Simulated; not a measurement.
# SbO2Er2, PBE: a self-consistent calculation at fixed positions

Program: an electronic-structure code (development build), plane waves with its own PAW datasets. The cell is a known structure type with other elements put in, then strained and with its atoms displaced. It was generated, and needn't be a real material.

## Input

Lengths are in Å, energies in eV and positions fractional. Keys for the starting density, mixing and convergence are left out.

```yaml
crystal:
  lattice:
    - [0.001014, 3.812348, -0.000713]
    - [3.802974, 0.001014, 0.003159]
    - [1.897, 1.907808, -6.008086]
  atoms:
    - { symbol: Sb, position: [0.979953, 0.971378, 0.00211] }
    - { symbol: O, position: [0.243823, 0.742023, 0.497038] }
    - { symbol: O, position: [0.752075, 0.257568, 0.501777] }
    - { symbol: Er, position: [0.346714, 0.329546, 0.314214] }
    - { symbol: Er, position: [0.629445, 0.680666, 0.684148] }
kpoints:
  mp_grid: { grid: [5, 5, 3], shift: [0.5, 0.0, 0.5] }
magnetization:
  spin_polarized: false
scf:
  occupations: { method: fermi_dirac }
  lower_state_search: "off"
hamiltonian:
  pseudopotentials: { kind: paw }
  xc: pbe
basis:
  ecutwfc: 420
```

## Result

- Free energy: -31797.8577 eV per cell, -6359.5715 eV per atom (its zero depends on the PAW datasets)
- Energy extrapolated to zero smearing: -31797.3766 eV per cell
- Valence electrons: 71
- k-points at the start of the run: 38
- Spin: not polarised

Electrons near each atom are the smooth valence density's integral over a sphere (radii in Å: Sb 1.40, O 0.95, Er 1.40). The spheres may overlap, only waves up to 11 Å⁻¹ are summed, and the values aren't ionic charges.

| Atom | Electrons |
|---|---|
| Sb 1 | 13.13 |
| O 2 | 5.74 |
| O 3 | 5.74 |
| Er 4 | 20.24 |
| Er 5 | 20.25 |

Long-wave Fourier components of the smooth valence density, as its integral over the cell times exp(-iG·r), in electrons:

| h k l | d, Å | Re | Im |
|---|---|---|---|
| 0 0 1 | 6.009 | -13.8 | -0.29 |
| 1 0 1 | 3.634 | -5.10 | -0.04 |
| 1 0 0 | 3.634 | -9.94 | -0.23 |
| 0 1 0 | 3.627 | -5.00 | 2.32 |
| 0 1 1 | 3.624 | -9.99 | 2.28 |
| 0 0 2 | 3.005 | -2.02 | -0.38 |
| 1 0 2 | 2.762 | 36.0 | 3.16 |
| 1 0 -1 | 2.761 | 34.4 | 2.98 |
| 0 1 -1 | 2.760 | 35.8 | 0.56 |
| 0 1 2 | 2.756 | 33.7 | 0.68 |
| 1 1 1 | 2.693 | 26.2 | 3.45 |
| 1 -1 0 | 2.692 | 25.8 | 2.28 |
| 1 1 0 | 2.458 | 4.52 | 1.87 |
| 1 -1 1 | 2.458 | 0.56 | -2.01 |

This state isn't known to be the ground state.
